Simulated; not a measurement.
# In3Tb, r2SCANh: a self-consistent calculation at fixed positions

Program: an electronic-structure code (development build), plane waves with its own PAW datasets. The cell matches entry 1539390 of the Crystallography Open Database, at 1.019 times its volume per atom.

## Input

Lengths are in Å, energies in eV and positions fractional. Keys for the starting density, mixing and convergence are left out.

```yaml
crystal:
  lattice:
    - [4.610164, 0.0, 0.0]
    - [0.0, 4.610164, 0.0]
    - [0.0, 0.0, 4.610164]
  atoms:
    - { symbol: In, position: [0.0, 0.5, 0.5] }
    - { symbol: In, position: [0.5, 0.0, 0.5] }
    - { symbol: In, position: [0.5, 0.5, 0.0] }
    - { symbol: Tb, position: [0.0, 0.0, 0.0], spin: 6.0 }
kpoints:
  mp_grid: { grid: [4, 4, 4], shift: [0, 0, 0] }
magnetization:
  spin_polarized: true
scf:
  occupations: { method: fermi_dirac, width: 0.0323 }
hamiltonian:
  pseudopotentials: { kind: paw }
  xc: r2scanh
basis:
  ecutwfc: 500
```

## Result

- Free energy: -26793.2182 eV per cell, -6698.3045 eV per atom (its zero depends on the PAW datasets)
- Energy extrapolated to zero smearing: -26793.2173 eV per cell
- Valence electrons: 58
- k-points at the start of the run: 10
- Spin: collinear
- Total spin moment of the cell: about 6.2 μB

Electrons near each atom are the smooth valence density's integral over a sphere (radii in Å: In 1.40, Tb 1.40). The spheres may overlap, only waves up to 11 Å⁻¹ are summed, and the values aren't ionic charges. The spin moments are the program's own, from other spheres that don't overlap.

| Atom | Electrons | Spin moment, μB |
|---|---|---|
| In 1 | 11.49 | -0.01 |
| In 2 | 11.49 | -0.01 |
| In 3 | 11.49 | -0.01 |
| Tb 4 | 16.70 | 6.15 |

Long-wave Fourier components of the smooth valence density, as its integral over the cell times exp(-iG·r), in electrons:

| h k l | d, Å | Re | Im |
|---|---|---|---|
| 0 0 1 | 4.610 | 4.79 | 0.00 |
| 0 1 0 | 4.610 | 4.79 | 0.00 |
| 1 0 0 | 4.610 | 4.78 | 0.00 |
| 0 1 1 | 3.260 | 3.97 | 0.00 |
| 0 1 -1 | 3.260 | 3.97 | 0.00 |
| 1 0 1 | 3.260 | 3.97 | 0.00 |
| 1 0 -1 | 3.260 | 3.97 | 0.00 |
| 1 1 0 | 3.260 | 3.97 | 0.00 |
| 1 -1 0 | 3.260 | 3.97 | 0.00 |
| 1 1 1 | 2.662 | 30.5 | 0.00 |
| 1 1 -1 | 2.662 | 30.5 | 0.00 |
| 1 -1 1 | 2.662 | 30.5 | 0.00 |
| 1 -1 -1 | 2.662 | 30.5 | 0.00 |
| 0 0 2 | 2.305 | 26.1 | 0.00 |

This state isn't known to be the ground state. A hybrid can settle in a wrong state on a partly filled d or f shell, so these values are doubtful.
